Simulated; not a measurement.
# Eu2Pt4, PBE: a self-consistent calculation at fixed positions

Program: an electronic-structure code (development build), plane waves with its own PAW datasets. The cell is a known structure type with other elements put in, at an estimated volume. It was generated, and needn't be a real material.

## Input

Lengths are in Å, energies in eV and positions fractional. Keys for the starting density, mixing and convergence are left out.

```yaml
crystal:
  lattice:
    - [0.0, 3.886244, 3.886244]
    - [3.886244, 0.0, 3.886244]
    - [3.886244, 3.886244, 0.0]
  atoms:
    - { symbol: Eu, position: [0.0, 0.0, 0.0] }
    - { symbol: Eu, position: [0.25, 0.25, 0.25] }
    - { symbol: Pt, position: [0.625, 0.625, 0.625] }
    - { symbol: Pt, position: [0.125, 0.625, 0.625] }
    - { symbol: Pt, position: [0.625, 0.625, 0.125] }
    - { symbol: Pt, position: [0.625, 0.125, 0.625] }
kpoints:
  mp_grid: { grid: [4, 4, 4], shift: [0.0, 0.0, 0.0] }
magnetization:
  spin_polarized: false
scf:
  occupations: { method: gaussian, width: 0.0475 }
  lower_state_search: "off"
hamiltonian:
  pseudopotentials: { kind: paw }
  xc: pbe
basis:
  ecutwfc: 420
```

## Result

- Free energy: -67617.3118 eV per cell, -11269.5520 eV per atom (its zero depends on the PAW datasets)
- Energy extrapolated to zero smearing: -67617.2799 eV per cell
- Valence electrons: 106
- k-points at the start of the run: 8
- Spin: not polarised

Electrons near each atom are the smooth valence density's integral over a sphere (radii in Å: Eu 1.40, Pt 1.40). The spheres may overlap, only waves up to 11 Å⁻¹ are summed, and the values aren't ionic charges.

| Atom | Electrons |
|---|---|
| Eu 1 | 14.79 |
| Eu 2 | 14.79 |
| Pt 3 | 17.03 |
| Pt 4 | 17.03 |
| Pt 5 | 17.03 |
| Pt 6 | 17.03 |

Long-wave Fourier components of the smooth valence density, as its integral over the cell times exp(-iG·r), in electrons:

| h k l | d, Å | Re | Im |
|---|---|---|---|
| 0 1 0 | 4.487 | -7.41 | 7.41 |
| 1 0 0 | 4.487 | -7.41 | 7.41 |
| 0 0 1 | 4.487 | -7.41 | 7.41 |
| 1 1 1 | 4.487 | -7.41 | -7.41 |
| 1 2 1 | 2.748 | 17.5 | 0.00 |
| 1 -1 0 | 2.748 | 17.5 | 0.00 |
| 2 1 1 | 2.748 | 17.5 | 0.00 |
| 0 1 -1 | 2.748 | 17.5 | 0.00 |
| 1 0 -1 | 2.748 | 17.5 | 0.00 |
| 1 1 2 | 2.748 | 17.5 | 0.00 |
| 0 2 1 | 2.344 | 18.9 | 18.9 |
| 1 1 -1 | 2.344 | 18.9 | -18.9 |
| 1 2 0 | 2.344 | 18.9 | 18.9 |
| 1 -1 1 | 2.344 | 18.9 | -18.9 |

A later search on this cell and these settings reached a state 11 meV per atom lower, so the state above isn't the ground state.
